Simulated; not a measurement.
# O6V2Cu2, PBE +U: a self-consistent calculation at fixed positions

Program: an electronic-structure code (development build), plane waves with its own PAW datasets. The cell matches entry 1526340 of the Crystallography Open Database, at 1.032 times its volume per atom.

## Input

Lengths are in Å, energies in eV and positions fractional. Keys for the starting density, mixing and convergence are left out.

```yaml
crystal:
  lattice:
    - [2.58489834, 1.15859388, 4.17278294]
    - [2.39878614, 4.90303587, 0.0]
    - [7.44737751, -1.15859388, -4.17278294]
  atoms:
    - { symbol: O, position: [0.16315, 0.2248, 0.19145] }
    - { symbol: O, position: [0.66315, 0.2248, 0.69145] }
    - { symbol: V, position: [0.03035, 0.9368, 0.17835] }
    - { symbol: V, position: [0.53035, 0.9368, 0.67835] }
    - { symbol: O, position: [0.287, 0.7636, 0.7242] }
    - { symbol: O, position: [0.787, 0.7636, 0.2242] }
    - { symbol: O, position: [0.24035, 0.7679, 0.03305] }
    - { symbol: O, position: [0.74035, 0.7679, 0.53305] }
    - { symbol: Cu, position: [0.2913, 0.429, 0.9301] }
    - { symbol: Cu, position: [0.7913, 0.429, 0.4301] }
kpoints:
  mp_grid: { grid: [4, 4, 2], shift: [0.0, 0.5, 0.5] }
magnetization:
  spin_polarized: true
scf:
  occupations: { method: cold, width: 0.0742 }
hamiltonian:
  pseudopotentials: { kind: paw }
  xc: pbe
  hubbard:
    projectors: all-electron-ortho-atomic
    sites:
      - { species: Cu, l: d, u_eff: 5.26 }
      - { species: V, l: d, u_eff: 1.21 }
basis:
  ecutwfc: 420
```

## Result

- Free energy: -22466.5648 eV per cell, -2246.6565 eV per atom (its zero depends on the PAW datasets)
- Energy extrapolated to zero smearing: -22466.5648 eV per cell
- Valence electrons: 100
- k-points at the start of the run: 16
- Spin: collinear, with every site's spin moment under 0.01 μB

Electrons near each atom are the smooth valence density's integral over a sphere (radii in Å: O 0.95, V 1.40, Cu 1.40). The spheres may overlap, only waves up to 11 Å⁻¹ are summed, and the values aren't ionic charges.

| Atom | Electrons |
|---|---|
| O 1 | 5.41 |
| O 2 | 5.41 |
| V 3 | 12.59 |
| V 4 | 12.59 |
| O 5 | 5.50 |
| O 6 | 5.50 |
| O 7 | 5.50 |
| O 8 | 5.50 |
| Cu 9 | 18.01 |
| Cu 10 | 18.01 |

Long-wave Fourier components of the smooth valence density, as the integral over the cell of the density times exp(-iG·r), in electrons:

| h k l | d, Å | Re | Im |
|---|---|---|---|
| 0 1 0 | 4.724 | -7.46 | 4.33 |
| 1 0 -1 | 4.173 | -5.83 | -13.7 |
| 0 0 2 | 4.133 | 0.51 | -5.07 |
| 1 1 1 | 4.132 | -4.81 | 23.9 |
| 1 0 1 | 3.786 | 13.0 | -68.1 |
| 0 1 2 | 3.664 | -12.8 | -42.6 |
| 1 1 -1 | 3.649 | 20.7 | 31.0 |
| 1 -1 -1 | 2.780 | 33.7 | 32.7 |
| 0 1 -2 | 2.750 | -40.6 | 26.7 |
| 1 2 1 | 2.702 | 35.0 | -3.08 |
| 2 1 0 | 2.520 | 29.6 | -13.6 |
| 1 1 3 | 2.507 | -26.7 | -8.68 |
| 1 0 -3 | 2.483 | -36.6 | -7.08 |
| 1 -1 1 | 2.421 | 2.69 | -1.55 |

This state isn't known to be the ground state.
